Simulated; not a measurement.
# Ta3As2Si2, a composed functional: a self-consistent calculation at fixed positions

Program: an electronic-structure code (development build), plane waves with its own PAW datasets. The system is an isolated atom, molecule or cluster in a periodic box.

## Input

Lengths are in Å, energies in eV and positions fractional. Keys for the starting density, mixing and convergence are left out.

```yaml
crystal:
  lattice:
    - [13.851776, 0.0, 0.0]
    - [0.0, 14.173008, 0.0]
    - [0.0, 0.0, 13.889019]
  atoms:
    - { symbol: Ta, position: [0.579981967, 0.520270533, 0.417474962], spin: 0.1429 }
    - { symbol: As, position: [0.470535332, 0.655164608, 0.342590171], spin: 0.1429 }
    - { symbol: As, position: [0.530164256, 0.610479819, 0.579436139], spin: 0.1429 }
    - { symbol: Si, position: [0.552732332, 0.367442484, 0.526395533], spin: 0.1429 }
    - { symbol: Si, position: [0.633739972, 0.344835392, 0.369495369], spin: 0.1429 }
    - { symbol: Ta, position: [0.359210901, 0.610673611, 0.492549039], spin: 0.1429 }
    - { symbol: Ta, position: [0.640789099, 0.472764852, 0.657409829], spin: 0.1429 }
kpoints:
  mp_grid: { grid: [1, 1, 1], shift: [0, 0, 0] }
magnetization:
  spin_polarized: true
scf:
  occupations: { method: gaussian, width: 0.0105 }
hamiltonian:
  pseudopotentials: { kind: paw }
  xc: { exchange: pbesol, correlation: pbesol, exx: { coeff: 0.234 } }
basis:
  ecutwfc: 420
```

## Result

- Free energy: -40396.4269 eV per cell, -5770.9181 eV per atom (its zero depends on the PAW datasets)
- Energy extrapolated to zero smearing: -40396.4269 eV per cell
- Valence electrons: 77
- k-points at the start of the run: 1
- Spin: collinear
- Total spin moment of the cell: about 1.0 μB

Electrons near each atom are the smooth valence density's integral over a sphere (radii in Å: Ta 1.40, As 1.40, Si 1.40). The spheres may overlap, only waves up to 11 Å⁻¹ are summed, and the values aren't ionic charges. The spin moments are the program's own, from other spheres that don't overlap.

| Atom | Electrons | Spin moment, μB |
|---|---|---|
| Ta 1 | 10.90 | 0.64 |
| As 2 | 13.89 | 0.19 |
| As 3 | 14.02 | 0.01 |
| Si 4 | 3.08 | -0.10 |
| Si 5 | 2.92 | 0.09 |
| Ta 6 | 10.83 | -1.38 |
| Ta 7 | 10.82 | 1.09 |

Long-wave Fourier components of the smooth valence density, as its integral over the cell times exp(-iG·r), in electrons:

| h k l | d, Å | Re | Im |
|---|---|---|---|
| 0 1 0 | 14.173 | -58.3 | 23.0 |
| 0 0 1 | 13.889 | -57.4 | -3.99 |
| 1 0 0 | 13.852 | -62.0 | 10.2 |
| 0 1 1 | 9.920 | 50.5 | -18.6 |
| 0 1 -1 | 9.920 | 37.3 | -16.9 |
| 1 1 0 | 9.906 | 56.5 | -31.8 |
| 1 -1 0 | 9.906 | 36.0 | 10.7 |
| 1 0 1 | 9.808 | 39.1 | 0.51 |
| 1 0 -1 | 9.808 | 53.2 | -10.4 |
| 1 1 1 | 8.065 | -42.8 | 17.2 |
| 1 1 -1 | 8.065 | -42.7 | 25.1 |
| 1 -1 1 | 8.065 | -14.7 | -8.42 |
| 1 -1 -1 | 8.065 | -39.6 | -11.6 |
| 0 2 0 | 7.087 | 19.1 | -30.2 |

This state isn't known to be the ground state.
